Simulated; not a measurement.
# CuO2Sr2Cl2, PBE: a self-consistent calculation at fixed positions

Program: an electronic-structure code (development build), plane waves with its own PAW datasets. The cell is a known structure type with other elements put in, at an estimated volume. It was generated, and needn't be a real material.

## Input

Lengths are in Å, energies in eV and positions fractional. Keys for the starting density, mixing and convergence are left out.

```yaml
crystal:
  lattice:
    - [0.0, 3.945068, 0.0]
    - [3.945068, 0.0, 0.0]
    - [1.972534, 1.972534, -7.640636]
  atoms:
    - { symbol: Cu, position: [0.0, 0.0, 0.0] }
    - { symbol: O, position: [0.5, 0.0, 0.0] }
    - { symbol: O, position: [0.0, 0.5, 0.0] }
    - { symbol: Sr, position: [0.3957, 0.3957, 0.2086] }
    - { symbol: Sr, position: [0.6043, 0.6043, 0.7914] }
    - { symbol: Cl, position: [0.1826, 0.1826, 0.6348] }
    - { symbol: Cl, position: [0.8174, 0.8174, 0.3652] }
kpoints:
  mp_grid: { grid: [5, 5, 3], shift: [0.5, 0.5, 0.5] }
magnetization:
  spin_polarized: false
scf:
  occupations: { method: fermi_dirac }
  lower_state_search: "off"
hamiltonian:
  pseudopotentials: { kind: paw }
  xc: pbe
basis:
  ecutwfc: 420
```

## Result

- Free energy: -17016.8739 eV per cell, -2430.9820 eV per atom (its zero depends on the PAW datasets)
- Energy extrapolated to zero smearing: -17016.8489 eV per cell
- Valence electrons: 65
- k-points at the start of the run: 24
- Spin: not polarised

Electrons near each atom are the smooth valence density's integral over a sphere (radii in Å: Cu 1.40, O 0.95, Sr 1.40, Cl 1.28). The spheres may overlap, only waves up to 11 Å⁻¹ are summed, and the values aren't ionic charges.

| Atom | Electrons |
|---|---|
| Cu 1 | 19.03 |
| O 2 | 5.69 |
| O 3 | 5.69 |
| Sr 4 | 8.15 |
| Sr 5 | 8.15 |
| Cl 6 | 6.26 |
| Cl 7 | 6.26 |

Long-wave Fourier components of the smooth valence density, as its integral over the cell times exp(-iG·r), in electrons:

| h k l | d, Å | Re | Im |
|---|---|---|---|
| 0 0 1 | 7.641 | 25.7 | 0.00 |
| 0 0 2 | 3.820 | 14.7 | 0.00 |
| 0 1 0 | 3.820 | 10.2 | 0.00 |
| 0 1 1 | 3.820 | 10.2 | 0.00 |
| 1 0 0 | 3.820 | 10.2 | 0.00 |
| 1 0 1 | 3.820 | 10.2 | 0.00 |
| 0 1 2 | 3.119 | 11.3 | 0.00 |
| 0 1 -1 | 3.119 | 11.3 | 0.00 |
| 1 0 2 | 3.119 | 11.3 | 0.00 |
| 1 0 -1 | 3.119 | 11.3 | 0.00 |
| 1 1 1 | 2.790 | 20.2 | 0.00 |
| 1 -1 0 | 2.790 | 20.2 | 0.00 |
| 1 1 0 | 2.620 | 3.63 | 0.00 |
| 1 1 2 | 2.620 | 3.63 | 0.00 |

This state isn't known to be the ground state.
